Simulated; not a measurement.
# Pt2F4Ga2Fe6, a composed functional +U: a self-consistent calculation at fixed positions

Program: an electronic-structure code (development build), plane waves with its own PAW datasets. The cell is a stack of two films. It was generated, and needn't be a real material.

## Input

Lengths are in Å, energies in eV and positions fractional. Keys for the starting density, mixing and convergence are left out.

```yaml
crystal:
  lattice:
    - [4.1437, -0.0687, 0.032988]
    - [-0.136827, -3.50548, -0.047621]
    - [0.096248, 0.159545, 12.233761]
  atoms:
    - { symbol: Pt, position: [0.491543, 0.034711, 0.364715] }
    - { symbol: Pt, position: [0.005829, 0.525465, 0.159971] }
    - { symbol: F, position: [0.810834, 0.06579, 0.079261] }
    - { symbol: F, position: [0.706151, 0.481817, 0.27878] }
    - { symbol: F, position: [0.215232, 0.989244, 0.246396] }
    - { symbol: F, position: [0.301184, 0.576542, 0.043711] }
    - { symbol: Ga, position: [0.397634, 0.046411, 0.618816] }
    - { symbol: Ga, position: [0.409911, 0.015391, 0.895698] }
    - { symbol: Fe, position: [0.4088, 0.517659, 0.481514], spin: 4.0 }
    - { symbol: Fe, position: [0.391645, 0.492755, 0.754138], spin: 4.0 }
    - { symbol: Fe, position: [0.890158, 0.531678, 0.610938], spin: 4.0 }
    - { symbol: Fe, position: [0.901087, 0.509198, 0.892088], spin: 4.0 }
    - { symbol: Fe, position: [0.900822, 0.019888, 0.473853], spin: 4.0 }
    - { symbol: Fe, position: [0.895871, 0.042542, 0.751149], spin: 4.0 }
kpoints:
  mp_grid: { grid: [4, 5, 2], shift: [0.5, 0.5, 0.0] }
magnetization:
  spin_polarized: true
scf:
  occupations: { method: fermi_dirac }
hamiltonian:
  pseudopotentials: { kind: paw }
  xc: { exchange: { rpw86: 0.62, slater: 0.38 }, correlation: vwn5 }
  hubbard:
    projectors: all-electron-ortho-atomic
    sites: [{ species: Fe, l: d, u: 2.38, j: 0.61 }]
basis:
  ecutwfc: 420
```

## Result

- Free energy: -62815.1295 eV per cell, -4486.7950 eV per atom (its zero depends on the PAW datasets)
- Energy extrapolated to zero smearing: -62815.0210 eV per cell
- Valence electrons: 186
- k-points at the start of the run: 20
- Spin: collinear
- Total spin moment of the cell: about 16.0 μB

Electrons near each atom are the smooth valence density's integral over a sphere (radii in Å: Pt 1.40, F 0.96, Ga 1.40, Fe 1.40). The spheres may overlap, only waves up to 11 Å⁻¹ are summed, and the values aren't ionic charges. The spin moments are the program's own, from other spheres that don't overlap.

| Atom | Electrons | Spin moment, μB |
|---|---|---|
| Pt 1 | 17.70 | 0.38 |
| Pt 2 | 17.32 | -0.06 |
| F 3 | 6.68 | -0.01 |
| F 4 | 6.82 | 0.02 |
| F 5 | 6.82 | 0.00 |
| F 6 | 6.76 | 0.01 |
| Ga 7 | 12.62 | -0.06 |
| Ga 8 | 12.08 | -0.06 |
| Fe 9 | 16.27 | 2.63 |
| Fe 10 | 15.94 | 2.27 |
| Fe 11 | 15.88 | 2.61 |
| Fe 12 | 15.44 | 2.74 |
| Fe 13 | 16.03 | 2.68 |
| Fe 14 | 15.91 | 2.47 |

Long-wave Fourier components of the smooth valence density, as its integral over the cell times exp(-iG·r), in electrons:

| h k l | d, Å | Re | Im |
|---|---|---|---|
| 0 0 1 | 12.229 | -20.0 | 16.4 |
| 0 0 2 | 6.115 | -3.81 | 2.90 |
| 1 0 0 | 4.143 | 3.40 | 3.08 |
| 0 0 3 | 4.077 | -17.2 | -4.78 |
| 1 0 1 | 3.942 | 14.3 | -1.93 |
| 1 0 -1 | 3.906 | 17.8 | -2.99 |
| 0 1 0 | 3.506 | -5.72 | -5.32 |
| 1 0 2 | 3.454 | -4.48 | -23.0 |
| 1 0 -2 | 3.406 | -2.73 | 23.9 |
| 0 1 -1 | 3.394 | -15.9 | 7.75 |
| 0 1 1 | 3.347 | -9.37 | -0.76 |
| 0 1 -2 | 3.077 | -3.46 | -12.9 |
| 0 0 4 | 3.057 | -3.92 | 7.24 |
| 0 1 2 | 3.007 | 3.94 | 21.2 |

This state isn't known to be the ground state.
